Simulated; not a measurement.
# Ce4Pd4Sn4, PBE: a self-consistent calculation at fixed positions

Program: an electronic-structure code (development build), plane waves with its own PAW datasets. The cell matches entry 1527510 of the Crystallography Open Database, at 0.990 times its volume per atom.

## Input

Lengths are in Å, energies in eV and positions fractional. Keys for the starting density, mixing and convergence are left out.

```yaml
crystal:
  lattice:
    - [7.51005, 0.0, 0.0]
    - [0.0, 7.937795, 0.0]
    - [0.0, 0.0, 4.688549]
  atoms:
    - { symbol: Ce, position: [0.48789, 0.20123, 0.75] }
    - { symbol: Ce, position: [0.51211, 0.79877, 0.25] }
    - { symbol: Ce, position: [0.01211, 0.70123, 0.25] }
    - { symbol: Ce, position: [0.98789, 0.29877, 0.75] }
    - { symbol: Pd, position: [0.70069, 0.58502, 0.7559] }
    - { symbol: Pd, position: [0.29931, 0.41498, 0.2559] }
    - { symbol: Pd, position: [0.79931, 0.08502, 0.2559] }
    - { symbol: Pd, position: [0.20069, 0.91498, 0.7559] }
    - { symbol: Sn, position: [0.81342, 0.9132, 0.7533] }
    - { symbol: Sn, position: [0.18658, 0.0868, 0.2533] }
    - { symbol: Sn, position: [0.68658, 0.4132, 0.2533] }
    - { symbol: Sn, position: [0.31342, 0.5868, 0.7533] }
kpoints:
  mp_grid: { grid: [3, 3, 4], shift: [0.5, 0.5, 0.5] }
magnetization:
  spin_polarized: false
scf:
  occupations: { method: fermi_dirac }
  lower_state_search: "off"
hamiltonian:
  pseudopotentials: { kind: paw }
  xc: pbe
basis:
  ecutwfc: 420
```

## Result

- Free energy: -78300.8244 eV per cell, -6525.0687 eV per atom (its zero depends on the PAW datasets)
- Energy extrapolated to zero smearing: -78300.4064 eV per cell
- Valence electrons: 176
- k-points at the start of the run: 8
- Spin: not polarised

Electrons near each atom are the smooth valence density's integral over a sphere (radii in Å: Ce 1.40, Pd 1.40, Sn 1.40). The spheres may overlap, only waves up to 11 Å⁻¹ are summed, and the values aren't ionic charges.

| Atom | Electrons |
|---|---|
| Ce 1 | 9.30 |
| Ce 2 | 9.30 |
| Ce 3 | 9.30 |
| Ce 4 | 9.30 |
| Pd 5 | 17.36 |
| Pd 6 | 17.36 |
| Pd 7 | 17.36 |
| Pd 8 | 17.36 |
| Sn 9 | 12.43 |
| Sn 10 | 12.43 |
| Sn 11 | 12.43 |
| Sn 12 | 12.43 |

Long-wave Fourier components of the smooth valence density, as its integral over the cell times exp(-iG·r), in electrons:

| h k l | d, Å | Re | Im |
|---|---|---|---|
| 1 1 0 | 5.455 | 21.5 | 0.00 |
| 1 -1 0 | 5.455 | 21.5 | 0.00 |
| 0 1 1 | 4.037 | -23.8 | 1.51 |
| 0 1 -1 | 4.037 | 23.8 | 1.51 |
| 0 2 0 | 3.969 | 23.5 | 0.00 |
| 2 0 0 | 3.755 | -46.5 | 0.00 |
| 1 1 1 | 3.556 | 14.1 | -0.99 |
| 1 1 -1 | 3.556 | -14.1 | -0.99 |
| 1 -1 1 | 3.556 | 14.1 | -0.99 |
| 1 -1 -1 | 3.556 | -14.1 | -0.99 |
| 1 2 0 | 3.509 | 12.2 | 0.00 |
| 1 -2 0 | 3.509 | -12.2 | 0.00 |
| 2 1 0 | 3.394 | 4.81 | 0.00 |
| 2 -1 0 | 3.394 | -4.81 | 0.00 |

This state isn't known to be the ground state.
